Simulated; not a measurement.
# HIn, revPBE: a self-consistent calculation at fixed positions

Program: an electronic-structure code (development build), plane waves with its own PAW datasets. The cell is a known structure type with other elements put in, then strained and with its atoms displaced. It was generated, and needn't be a real material.

## Input

Lengths are in Å, energies in eV and positions fractional. Keys for the starting density, mixing and convergence are left out.

```yaml
crystal:
  lattice:
    - [3.234637, -0.005461, 0.03584]
    - [-0.005461, 3.205255, 0.047641]
    - [0.03584, 0.047641, 3.169733]
  atoms:
    - { symbol: H, position: [0.918816, 0.995151, 0.95585] }
    - { symbol: In, position: [0.500198, 0.499361, 0.480723] }
kpoints:
  mp_grid: { grid: [6, 6, 6], shift: [0.5, 0.0, 0.0] }
magnetization:
  spin_polarized: false
scf:
  occupations: { method: fermi_dirac }
  lower_state_search: "off"
hamiltonian:
  pseudopotentials: { kind: paw }
  xc: revpbe
basis:
  ecutwfc: 420
```

## Result

- Free energy: -5618.6580 eV per cell, -2809.3290 eV per atom (its zero depends on the PAW datasets)
- Energy extrapolated to zero smearing: -5618.6472 eV per cell
- Valence electrons: 14
- k-points at the start of the run: 108
- Spin: not polarised

Electrons near each atom are the smooth valence density's integral over a sphere (radii in Å: H 0.66, In 1.40). The spheres may overlap, only waves up to 11 Å⁻¹ are summed, and the values aren't ionic charges.

| Atom | Electrons |
|---|---|
| H 1 | 0.55 |
| In 2 | 11.31 |

Long-wave Fourier components of the smooth valence density, as its integral over the cell times exp(-iG·r), in electrons:

| h k l | d, Å | Re | Im |
|---|---|---|---|
| 1 0 0 | 3.234 | -7.35 | 0.35 |
| 0 1 0 | 3.204 | -7.20 | -0.01 |
| 0 0 1 | 3.168 | -7.10 | -0.75 |
| 1 0 1 | 2.289 | 6.01 | 1.07 |
| 0 1 1 | 2.287 | 6.12 | 0.87 |
| 1 -1 0 | 2.281 | 6.13 | 0.23 |
| 1 1 0 | 2.272 | 6.08 | 0.30 |
| 1 0 -1 | 2.238 | 5.99 | -0.55 |
| 0 1 -1 | 2.220 | 5.92 | -0.76 |
| 1 1 1 | 1.879 | -4.08 | -0.28 |
| 1 -1 -1 | 1.856 | -3.89 | 0.61 |
| 1 -1 1 | 1.846 | -3.96 | -0.26 |
| 1 1 -1 | 1.815 | -3.77 | 0.57 |
| 2 0 0 | 1.617 | 3.45 | 0.20 |

This state isn't known to be the ground state.
